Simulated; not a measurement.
# Se8Al4Li4, PBE: a self-consistent calculation at fixed positions

Program: an electronic-structure code (development build), plane waves with its own PAW datasets. The cell is strained, with displaced atoms. It was generated, and needn't be a real material.

## Input

Lengths are in Å, energies in eV and positions fractional. Keys for the starting density, mixing and convergence are left out.

```yaml
crystal:
  lattice:
    - [6.662168, 0.03918, 0.086374]
    - [0.047467, 8.190097, 0.088009]
    - [0.082586, 0.069459, 6.450559]
  atoms:
    - { symbol: Se, position: [0.101364, 0.132827, 0.657562] }
    - { symbol: Se, position: [0.919084, 0.866822, 0.160658] }
    - { symbol: Se, position: [0.440045, 0.646576, 0.105177] }
    - { symbol: Se, position: [0.570566, 0.359543, 0.630075] }
    - { symbol: Se, position: [0.369694, 0.113175, 0.088283] }
    - { symbol: Se, position: [0.585618, 0.869273, 0.58662] }
    - { symbol: Se, position: [0.105756, 0.673864, 0.614606] }
    - { symbol: Se, position: [0.896741, 0.34754, 0.113203] }
    - { symbol: Al, position: [0.070842, 0.101569, 0.013528] }
    - { symbol: Al, position: [0.919824, 0.840201, 0.513772] }
    - { symbol: Al, position: [0.423173, 0.64334, 0.512171] }
    - { symbol: Al, position: [0.543419, 0.36943, 0.978823] }
    - { symbol: Li, position: [0.099594, 0.641785, 0.004867] }
    - { symbol: Li, position: [0.928232, 0.375469, 0.535795] }
    - { symbol: Li, position: [0.422519, 0.131183, 0.493271] }
    - { symbol: Li, position: [0.589795, 0.886576, 0.059351] }
kpoints:
  mp_grid: { grid: [3, 3, 3], shift: [0.0, 0.5, 0.0] }
magnetization:
  spin_polarized: false
scf:
  occupations: { method: fermi_dirac }
  lower_state_search: "off"
hamiltonian:
  pseudopotentials: { kind: paw }
  xc: pbe
basis:
  ecutwfc: 420
```

## Result

- Free energy: -46733.7090 eV per cell, -2920.8568 eV per atom (its zero depends on the PAW datasets)
- Energy extrapolated to zero smearing: -46733.7090 eV per cell
- Valence electrons: 152
- k-points at the start of the run: 14
- Spin: not polarised

Electrons near each atom are the smooth valence density's integral over a sphere (radii in Å: Se 1.40, Al 1.40, Li 1.40). The spheres may overlap, only waves up to 11 Å⁻¹ are summed, and the values aren't ionic charges.

| Atom | Electrons |
|---|---|
| Se 1 | 15.17 |
| Se 2 | 15.32 |
| Se 3 | 15.14 |
| Se 4 | 15.20 |
| Se 5 | 15.36 |
| Se 6 | 15.29 |
| Se 7 | 15.53 |
| Se 8 | 15.11 |
| Al 9 | 2.78 |
| Al 10 | 2.96 |
| Al 11 | 2.35 |
| Al 12 | 2.19 |
| Li 13 | 2.88 |
| Li 14 | 2.76 |
| Li 15 | 3.02 |
| Li 16 | 3.17 |

Long-wave Fourier components of the smooth valence density, as the integral over the cell of the density times exp(-iG·r), in electrons:

| h k l | d, Å | Re | Im |
|---|---|---|---|
| 0 1 0 | 8.188 | 8.05 | 3.21 |
| 1 0 0 | 6.660 | -1.75 | -4.59 |
| 0 0 1 | 6.448 | 1.28 | 1.32 |
| 1 1 0 | 5.196 | 3.09 | -6.49 |
| 1 -1 0 | 5.139 | 2.75 | -3.88 |
| 0 1 1 | 5.119 | 6.54 | -7.31 |
| 0 1 -1 | 5.014 | -7.87 | -2.68 |
| 1 0 1 | 4.693 | 8.14 | -4.53 |
| 1 0 -1 | 4.574 | -6.12 | 0.15 |
| 1 1 1 | 4.113 | -1.24 | -7.82 |
| 0 2 0 | 4.094 | -20.2 | 1.87 |
| 1 -1 1 | 4.031 | 6.29 | 1.02 |
| 1 -1 -1 | 4.006 | -2.75 | 1.98 |
| 1 1 -1 | 3.981 | 2.70 | -13.3 |

This state isn't known to be the ground state.
